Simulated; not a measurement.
# CrF6Mg, PBE with on-site exact exchange: a self-consistent calculation at fixed positions

Program: an electronic-structure code (development build), plane waves with its own PAW datasets. The cell is strained, with displaced atoms. It was generated, and needn't be a real material.

## Input

Lengths are in Å, energies in eV and positions fractional. Keys for the starting density, mixing and convergence are left out.

```yaml
crystal:
  lattice:
    - [5.014068, -0.067713, -0.068378]
    - [-2.565675, 4.43381, 0.07972]
    - [-0.019747, -2.888057, 4.277353]
  atoms:
    - { symbol: Cr, position: [0.008112, 0.009924, 0.017022], spin: 3.0 }
    - { symbol: F, position: [0.247114, 0.893747, 0.778685] }
    - { symbol: F, position: [0.848172, 0.102619, 0.762443] }
    - { symbol: F, position: [0.652335, 0.516912, 0.754238] }
    - { symbol: F, position: [0.749209, 0.100962, 0.233404] }
    - { symbol: F, position: [0.12748, 0.874584, 0.239456] }
    - { symbol: F, position: [0.358202, 0.503843, 0.248556] }
    - { symbol: Mg, position: [0.49792, 0.991801, 0.484118] }
kpoints:
  mp_grid: { grid: [5, 5, 4], shift: [0.5, 0.5, 0.5] }
magnetization:
  spin_polarized: true
scf:
  occupations: { method: gaussian, width: 0.0262 }
hamiltonian:
  pseudopotentials: { kind: paw }
  xc: pbe
  hubbard:
    projectors: all-electron-ortho-atomic
    sites: [{ species: Cr, l: d, exx: { coeff: 0.33 } }]
basis:
  ecutwfc: 420
```

## Result

- Free energy: -10151.1492 eV per cell, -1268.8937 eV per atom (its zero depends on the PAW datasets)
- Energy extrapolated to zero smearing: -10151.1492 eV per cell
- Valence electrons: 66
- k-points at the start of the run: 50
- Spin: collinear
- Total spin moment of the cell: about 2.0 μB

Electrons near each atom are the smooth valence density's integral over a sphere (radii in Å: Cr 1.40, F 0.96, Mg 1.40). The spheres may overlap, only waves up to 11 Å⁻¹ are summed, and the values aren't ionic charges. The spin moments are the program's own, from other spheres that don't overlap.

| Atom | Electrons | Spin moment, μB |
|---|---|---|
| Cr 1 | 14.72 | 1.65 |
| F 2 | 6.74 | -0.01 |
| F 3 | 6.76 | 0.00 |
| F 4 | 6.74 | -0.01 |
| F 5 | 6.78 | 0.00 |
| F 6 | 6.78 | 0.01 |
| F 7 | 6.77 | 0.00 |
| Mg 8 | 10.31 | 0.00 |

Eigenvalues of the Hubbard occupation matrices (spin up; spin down):

- Cr 1 3d: 0.23 0.32 0.33 0.96 0.96; 0.12 0.13 0.17 0.26 0.27

Long-wave Fourier components of the smooth valence density, as its integral over the cell times exp(-iG·r), in electrons:

| h k l | d, Å | Re | Im |
|---|---|---|---|
| 0 0 1 | 4.306 | 5.66 | -1.97 |
| 1 -1 0 | 4.213 | 2.85 | 0.73 |
| 0 1 -1 | 4.138 | 4.32 | 0.72 |
| 1 0 0 | 4.069 | 3.12 | 0.24 |
| 0 1 0 | 3.670 | 24.1 | 1.36 |
| 1 0 -1 | 3.604 | 24.7 | -0.14 |
| 1 -1 1 | 3.583 | 23.1 | -0.61 |
| 1 -1 -1 | 2.647 | 8.34 | -0.47 |
| 0 1 -2 | 2.578 | 10.3 | -1.48 |
| 1 0 1 | 2.567 | 9.22 | -0.95 |
| 1 -2 1 | 2.560 | 0.64 | -0.38 |
| 2 -1 0 | 2.506 | 1.21 | -1.18 |
| 1 1 -1 | 2.502 | 1.98 | 0.35 |
| 0 1 1 | 2.248 | 2.53 | -1.65 |

This state isn't known to be the ground state.
